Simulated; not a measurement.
# B2Br5, a composed functional: a self-consistent calculation at fixed positions

Program: an electronic-structure code (development build), plane waves with its own PAW datasets. The cell is a crystal's, with a point defect. It was generated, and needn't be a real material.

## Input

Lengths are in Å, energies in eV and positions fractional. Keys for the starting density, mixing and convergence are left out.

```yaml
crystal:
  lattice:
    - [6.422843, -0.050825, 0.076755]
    - [-3.255437, 5.515724, -0.079445]
    - [0.081723, -0.05049, 6.668602]
  atoms:
    - { symbol: B, position: [0.336139, 0.676729, 0.243983] }
    - { symbol: B, position: [0.677541, 0.341219, 0.765184] }
    - { symbol: Br, position: [0.034028, 0.357765, 0.242982] }
    - { symbol: Br, position: [0.669511, 0.050232, 0.740586] }
    - { symbol: Br, position: [0.635246, 0.681801, 0.251026] }
    - { symbol: Br, position: [0.330927, 0.956625, 0.24475] }
    - { symbol: Br, position: [0.385578, 0.31896, 0.7487] }
kpoints:
  mp_grid: { grid: [3, 4, 3], shift: [0.0, 0.0, 0.5] }
magnetization:
  spin_polarized: false
scf:
  occupations: { method: methfessel_paxton, width: 0.09 }
  lower_state_search: "off"
hamiltonian:
  pseudopotentials: { kind: paw }
  xc: { exchange: { pbe: 0.89, rpbe: 0.11 }, correlation: vwn5 }
basis:
  ecutwfc: 420
```

## Result

- Free energy: -14440.9809 eV per cell, -2062.9973 eV per atom (its zero depends on the PAW datasets)
- Energy extrapolated to zero smearing: -14440.9798 eV per cell
- Valence electrons: 41
- k-points at the start of the run: 19
- Spin: not polarised

Electrons near each atom are the smooth valence density's integral over a sphere (radii in Å: B 1.15, Br 1.40). The spheres may overlap, only waves up to 11 Å⁻¹ are summed, and the values aren't ionic charges.

| Atom | Electrons |
|---|---|
| B 1 | 3.17 |
| B 2 | 2.97 |
| Br 3 | 6.17 |
| Br 4 | 6.25 |
| Br 5 | 6.22 |
| Br 6 | 6.30 |
| Br 7 | 6.27 |

Long-wave Fourier components of the smooth valence density, as its integral over the cell times exp(-iG·r), in electrons:

| h k l | d, Å | Re | Im |
|---|---|---|---|
| 0 0 1 | 6.667 | 0.36 | -5.80 |
| 1 -1 0 | 5.581 | -2.47 | 3.94 |
| 1 0 0 | 5.505 | -9.55 | -0.47 |
| 0 1 0 | 5.489 | 0.14 | -4.24 |
| 1 -1 1 | 4.340 | 4.08 | 1.49 |
| 1 0 1 | 4.273 | -5.60 | -4.88 |
| 0 1 -1 | 4.269 | -10.8 | -2.63 |
| 1 -1 -1 | 4.221 | -4.36 | -1.85 |
| 1 0 -1 | 4.218 | 5.94 | 4.27 |
| 0 1 1 | 4.207 | 10.0 | 2.40 |
| 0 0 2 | 3.333 | -19.8 | -0.72 |
| 2 -1 0 | 3.210 | -5.54 | 3.74 |
| 1 -2 0 | 3.201 | -4.82 | -2.91 |
| 1 1 0 | 3.158 | -3.18 | -2.14 |

This state isn't known to be the ground state.
